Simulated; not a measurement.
# MnSi7C8, PBE +U: a self-consistent calculation at fixed positions

Program: an electronic-structure code (development build), plane waves with its own PAW datasets. The cell is a crystal's, with a point defect. It was generated, and needn't be a real material.

## Input

Lengths are in Å, energies in eV and positions fractional. Keys for the starting density, mixing and convergence are left out.

```yaml
crystal:
  lattice:
    - [0.0, 4.3178054, 4.3178054]
    - [4.3178054, 0.0, 4.3178054]
    - [4.3178054, 4.3178054, 0.0]
  atoms:
    - { symbol: Mn, position: [0.0, 0.0, 0.0], spin: 3.0 }
    - { symbol: Si, position: [0.0, 0.0, 0.5] }
    - { symbol: Si, position: [0.0, 0.5, 0.0] }
    - { symbol: Si, position: [0.0, 0.5, 0.5] }
    - { symbol: Si, position: [0.5, 0.0, 0.0] }
    - { symbol: Si, position: [0.5, 0.0, 0.5] }
    - { symbol: Si, position: [0.5, 0.5, 0.0] }
    - { symbol: Si, position: [0.5, 0.5, 0.5] }
    - { symbol: C, position: [0.125, 0.125, 0.125] }
    - { symbol: C, position: [0.125, 0.125, 0.625] }
    - { symbol: C, position: [0.125, 0.625, 0.125] }
    - { symbol: C, position: [0.125, 0.625, 0.625] }
    - { symbol: C, position: [0.625, 0.125, 0.125] }
    - { symbol: C, position: [0.625, 0.125, 0.625] }
    - { symbol: C, position: [0.625, 0.625, 0.125] }
    - { symbol: C, position: [0.625, 0.625, 0.625] }
kpoints:
  mp_grid: { grid: [4, 4, 4], shift: [0.0, 0.0, 0.0] }
magnetization:
  spin_polarized: true
scf:
  occupations: { method: fermi_dirac, width: 0.0162 }
hamiltonian:
  pseudopotentials: { kind: paw }
  xc: pbe
  hubbard:
    projectors: all-electron-ortho-atomic
    sites: [{ species: Mn, l: d, u_eff: 4.16 }]
basis:
  ecutwfc: 420
```

## Result

- Free energy: -10354.1636 eV per cell, -647.1352 eV per atom (its zero depends on the PAW datasets)
- Energy extrapolated to zero smearing: -10354.1631 eV per cell
- Valence electrons: 75
- k-points at the start of the run: 8
- Spin: collinear
- Total spin moment of the cell: about 3.0 μB

Electrons near each atom are the smooth valence density's integral over a sphere (radii in Å: Mn 1.40, Si 1.40, C 1.06). The spheres may overlap, only waves up to 11 Å⁻¹ are summed, and the values aren't ionic charges. The spin moments are the program's own, from other spheres that don't overlap.

| Atom | Electrons | Spin moment, μB |
|---|---|---|
| Mn 1 | 15.65 | 2.75 |
| Si 2 | 4.64 | 0.01 |
| Si 3 | 4.64 | 0.01 |
| Si 4 | 4.64 | 0.01 |
| Si 5 | 4.64 | 0.01 |
| Si 6 | 4.64 | 0.01 |
| Si 7 | 4.64 | 0.01 |
| Si 8 | 4.65 | 0.00 |
| C 9 | 4.27 | -0.12 |
| C 10 | 4.27 | -0.12 |
| C 11 | 4.27 | -0.12 |
| C 12 | 4.31 | 0.00 |
| C 13 | 4.27 | -0.12 |
| C 14 | 4.31 | 0.00 |
| C 15 | 4.31 | 0.00 |
| C 16 | 4.31 | 0.00 |

Eigenvalues of the Hubbard occupation matrices (spin up; spin down):

- Mn 1 3d: 0.81 0.81 0.81 0.98 0.98; 0.07 0.07 0.29 0.29 0.29

Long-wave Fourier components of the smooth valence density, as its integral over the cell times exp(-iG·r), in electrons:

| h k l | d, Å | Re | Im |
|---|---|---|---|
| 0 0 1 | 4.986 | 10.4 | 0.02 |
| 0 1 0 | 4.986 | 10.4 | 0.02 |
| 1 0 0 | 4.986 | 10.4 | 0.02 |
| 1 1 1 | 4.986 | 10.4 | -0.02 |
| 0 1 1 | 4.318 | 10.2 | 0.00 |
| 1 0 1 | 4.318 | 10.2 | 0.00 |
| 1 1 0 | 4.318 | 10.2 | 0.00 |
| 0 1 -1 | 3.053 | 9.35 | 0.00 |
| 1 0 -1 | 3.053 | 9.35 | 0.00 |
| 1 1 2 | 3.053 | 9.35 | 0.00 |
| 1 2 1 | 3.053 | 9.35 | 0.00 |
| 1 -1 0 | 3.053 | 9.35 | 0.00 |
| 2 1 1 | 3.053 | 9.35 | 0.00 |
| 0 1 2 | 2.604 | 8.79 | 0.05 |

This state isn't known to be the ground state.
